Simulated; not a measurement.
# Rh10Ho2, a composed functional: a self-consistent calculation at fixed positions

Program: an electronic-structure code (development build), plane waves with its own PAW datasets. The cell is a known structure type with other elements put in, at an estimated volume. It was generated, and needn't be a real material.

## Input

Lengths are in Å, energies in eV and positions fractional. Keys for the starting density, mixing and convergence are left out.

```yaml
crystal:
  lattice:
    - [5.272317, 0.0, 0.0]
    - [-2.636159, 4.565963, 0.0]
    - [0.0, 0.0, 8.708575]
  atoms:
    - { symbol: Rh, position: [0.3333, 0.6667, 0.642] }
    - { symbol: Rh, position: [0.6666, 0.3333, 0.142] }
    - { symbol: Rh, position: [0.167, 0.833, 0.953] }
    - { symbol: Rh, position: [0.334, 0.167, 0.453] }
    - { symbol: Rh, position: [0.167, 0.334, 0.953] }
    - { symbol: Rh, position: [0.833, 0.167, 0.453] }
    - { symbol: Rh, position: [0.666, 0.833, 0.953] }
    - { symbol: Rh, position: [0.833, 0.666, 0.453] }
    - { symbol: Rh, position: [0.0, 0.0, 0.185] }
    - { symbol: Rh, position: [0.0, 0.0, 0.685] }
    - { symbol: Ho, position: [0.3333, 0.6667, 0.25] }
    - { symbol: Ho, position: [0.6666, 0.3333, 0.75] }
kpoints:
  mp_grid: { grid: [4, 4, 2], shift: [0.0, 0.0, 0.0] }
magnetization:
  spin_polarized: false
scf:
  occupations: { method: gaussian, width: 0.1231 }
  lower_state_search: "off"
hamiltonian:
  pseudopotentials: { kind: paw }
  xc: { exchange: { b88: 0.69, rpbe: 0.31 }, correlation: lda }
basis:
  ecutwfc: 420
```

## Result

- Free energy: -87515.5340 eV per cell, -7292.9612 eV per atom (its zero depends on the PAW datasets)
- Energy extrapolated to zero smearing: -87515.3250 eV per cell
- Valence electrons: 212
- k-points at the start of the run: 14
- Spin: not polarised

Electrons near each atom are the smooth valence density's integral over a sphere (radii in Å: Rh 1.40, Ho 1.40). The spheres may overlap, only waves up to 11 Å⁻¹ are summed, and the values aren't ionic charges.

| Atom | Electrons |
|---|---|
| Rh 1 | 15.95 |
| Rh 2 | 15.95 |
| Rh 3 | 16.33 |
| Rh 4 | 16.33 |
| Rh 5 | 16.33 |
| Rh 6 | 16.33 |
| Rh 7 | 16.33 |
| Rh 8 | 16.33 |
| Rh 9 | 16.33 |
| Rh 10 | 16.33 |
| Ho 11 | 18.97 |
| Ho 12 | 18.97 |

Long-wave Fourier components of the smooth valence density, as its integral over the cell times exp(-iG·r), in electrons:

| h k l | d, Å | Re | Im |
|---|---|---|---|
| 0 1 0 | 4.566 | 10.4 | 0.00 |
| 1 0 0 | 4.566 | 10.4 | -0.01 |
| 1 -1 0 | 4.566 | 10.4 | -0.01 |
| 0 0 2 | 4.354 | 9.87 | -1.08 |
| 0 1 1 | 4.044 | 3.58 | 7.50 |
| 0 1 -1 | 4.044 | -3.58 | 7.50 |
| 1 0 1 | 4.044 | -3.58 | -7.50 |
| 1 0 -1 | 4.044 | 3.57 | -7.50 |
| 1 -1 1 | 4.044 | 3.58 | 7.50 |
| 1 -1 -1 | 4.044 | -3.57 | 7.50 |
| 0 1 2 | 3.151 | 10.2 | 0.75 |
| 0 1 -2 | 3.151 | 10.2 | -0.75 |
| 1 0 2 | 3.151 | 10.2 | 0.76 |
| 1 0 -2 | 3.151 | 10.2 | -0.75 |

This state isn't known to be the ground state.
